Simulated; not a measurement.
# KSmS2, PBE +U: a self-consistent calculation at fixed positions

Program: an electronic-structure code (development build), plane waves with its own PAW datasets. The cell is strained, with displaced atoms. It was generated, and needn't be a real material.

## Input

Lengths are in Å, energies in eV and positions fractional. Keys for the starting density, mixing and convergence are left out.

```yaml
crystal:
  lattice:
    - [2.079695, 3.593358, -0.012946]
    - [-2.061075, 3.582607, -0.005502]
    - [-0.019398, -2.410862, 7.269672]
  atoms:
    - { symbol: K, position: [0.017943, 0.991369, 0.019523] }
    - { symbol: Sm, position: [0.476996, 0.485965, 0.503156] }
    - { symbol: S, position: [0.219358, 0.173164, 0.705567] }
    - { symbol: S, position: [0.729672, 0.801618, 0.299977] }
kpoints:
  mp_grid: { grid: [5, 5, 3], shift: [0.5, 0.0, 0.5] }
magnetization:
  spin_polarized: true
scf:
  occupations: { method: fermi_dirac }
hamiltonian:
  pseudopotentials: { kind: paw }
  xc: pbe
  hubbard:
    projectors: all-electron-ortho-atomic
    sites: [{ species: Sm, l: f, u_eff: 4.32 }]
basis:
  ecutwfc: 420
```

## Result

- Free energy: -11592.4263 eV per cell, -2898.1066 eV per atom (its zero depends on the PAW datasets)
- Energy extrapolated to zero smearing: -11592.4247 eV per cell
- Valence electrons: 37
- k-points at the start of the run: 38
- Spin: collinear
- Total spin moment of the cell: about 5.0 μB

Electrons near each atom are the smooth valence density's integral over a sphere (radii in Å: K 1.40, Sm 1.40, S 1.32). The spheres may overlap, only waves up to 11 Å⁻¹ are summed, and the values aren't ionic charges. The spin moments are the program's own, from other spheres that don't overlap.

| Atom | Electrons | Spin moment, μB |
|---|---|---|
| K 1 | 7.86 | 0.00 |
| Sm 2 | 13.61 | 5.05 |
| S 3 | 5.38 | -0.07 |
| S 4 | 5.40 | -0.07 |

Eigenvalues of the Hubbard occupation matrices (spin up; spin down):

- Sm 2 4f: 0.04 0.12 1.00 1.00 1.00 1.00 1.00; 0.00 0.00 0.00 0.00 0.01 0.01 0.02

Long-wave Fourier components of the smooth valence density, as its integral over the cell times exp(-iG·r), in electrons:

| h k l | d, Å | Re | Im |
|---|---|---|---|
| 0 0 1 | 7.263 | -9.27 | -0.62 |
| 0 0 2 | 3.632 | 9.88 | -1.62 |
| 1 0 0 | 3.543 | -3.82 | -2.03 |
| 1 1 -1 | 3.543 | -4.76 | -2.36 |
| 0 1 0 | 3.531 | -1.31 | -0.33 |
| 1 0 -1 | 3.419 | 8.87 | 0.51 |
| 1 1 0 | 3.403 | 9.18 | 0.47 |
| 0 1 -1 | 3.399 | 8.57 | 1.40 |
| 1 1 -2 | 3.003 | 18.5 | 4.71 |
| 1 0 1 | 2.992 | 18.5 | 0.63 |
| 0 1 1 | 2.992 | 17.6 | 0.49 |
| 1 0 -2 | 2.781 | -0.75 | -0.37 |
| 0 1 -2 | 2.765 | -2.54 | 0.46 |
| 1 1 1 | 2.763 | -0.16 | -1.83 |

This state isn't known to be the ground state. An open f shell has many self-consistent states, and a run often ends in a higher one.
